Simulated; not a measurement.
# P8K8, PBEsol: a self-consistent calculation at fixed positions

Program: an electronic-structure code (development build), plane waves with its own PAW datasets. The cell matches entry 1528278 of the Crystallography Open Database, at 0.962 times its volume per atom.

## Input

Lengths are in Å, energies in eV and positions fractional. Keys for the starting density, mixing and convergence are left out.

```yaml
crystal:
  lattice:
    - [6.41556928, 0.0, 0.0]
    - [0.0, 5.93785612, 0.0]
    - [0.0, 0.0, 11.14137631]
  atoms:
    - { symbol: P, position: [0.34, 0.158, 0.282] }
    - { symbol: P, position: [0.16, 0.842, 0.782] }
    - { symbol: P, position: [0.84, 0.342, 0.718] }
    - { symbol: P, position: [0.66, 0.658, 0.218] }
    - { symbol: K, position: [0.403, 0.92, 0.036] }
    - { symbol: K, position: [0.097, 0.08, 0.536] }
    - { symbol: K, position: [0.903, 0.58, 0.964] }
    - { symbol: K, position: [0.597, 0.42, 0.464] }
    - { symbol: P, position: [0.428, 0.417, 0.15] }
    - { symbol: P, position: [0.072, 0.583, 0.65] }
    - { symbol: P, position: [0.928, 0.083, 0.85] }
    - { symbol: P, position: [0.572, 0.917, 0.35] }
    - { symbol: K, position: [0.141, 0.652, 0.334] }
    - { symbol: K, position: [0.359, 0.348, 0.834] }
    - { symbol: K, position: [0.641, 0.848, 0.666] }
    - { symbol: K, position: [0.859, 0.152, 0.166] }
kpoints:
  mp_grid: { grid: [3, 3, 2], shift: [0.0, 0.0, 0.0] }
magnetization:
  spin_polarized: false
scf:
  occupations: { method: fermi_dirac }
  lower_state_search: "off"
hamiltonian:
  pseudopotentials: { kind: paw }
  xc: pbesol
basis:
  ecutwfc: 420
```

## Result

- Free energy: -18055.2691 eV per cell, -1128.4543 eV per atom (its zero depends on the PAW datasets)
- Energy extrapolated to zero smearing: -18055.2682 eV per cell
- Valence electrons: 112
- k-points at the start of the run: 8
- Spin: not polarised

Electrons near each atom are the smooth valence density's integral over a sphere (radii in Å: P 1.39, K 1.40). The spheres may overlap, only waves up to 11 Å⁻¹ are summed, and the values aren't ionic charges.

| Atom | Electrons |
|---|---|
| P 1 | 4.73 |
| P 2 | 4.73 |
| P 3 | 4.73 |
| P 4 | 4.73 |
| K 5 | 7.89 |
| K 6 | 7.89 |
| K 7 | 7.89 |
| K 8 | 7.89 |
| P 9 | 4.69 |
| P 10 | 4.69 |
| P 11 | 4.69 |
| P 12 | 4.69 |
| K 13 | 7.87 |
| K 14 | 7.87 |
| K 15 | 7.87 |
| K 16 | 7.87 |

Long-wave Fourier components of the smooth valence density, as its integral over the cell times exp(-iG·r), in electrons:

| h k l | d, Å | Re | Im |
|---|---|---|---|
| 0 0 2 | 5.571 | -6.98 | 0.00 |
| 1 0 1 | 5.560 | 0.00 | 8.54 |
| 1 0 -1 | 5.560 | 0.00 | -8.54 |
| 0 1 1 | 5.240 | 0.00 | -0.22 |
| 0 1 -1 | 5.240 | 0.00 | -0.22 |
| 1 1 0 | 4.358 | 0.00 | -2.44 |
| 1 -1 0 | 4.358 | 0.00 | -2.44 |
| 1 0 2 | 4.206 | 9.92 | 0.00 |
| 1 0 -2 | 4.206 | -9.92 | 0.00 |
| 0 1 2 | 4.063 | 0.00 | -9.98 |
| 0 1 -2 | 4.063 | 0.00 | 9.98 |
| 1 1 1 | 4.058 | -6.91 | -4.98 |
| 1 1 -1 | 4.058 | -6.91 | 4.98 |
| 1 -1 1 | 4.058 | -6.91 | 4.98 |

This state isn't known to be the ground state.
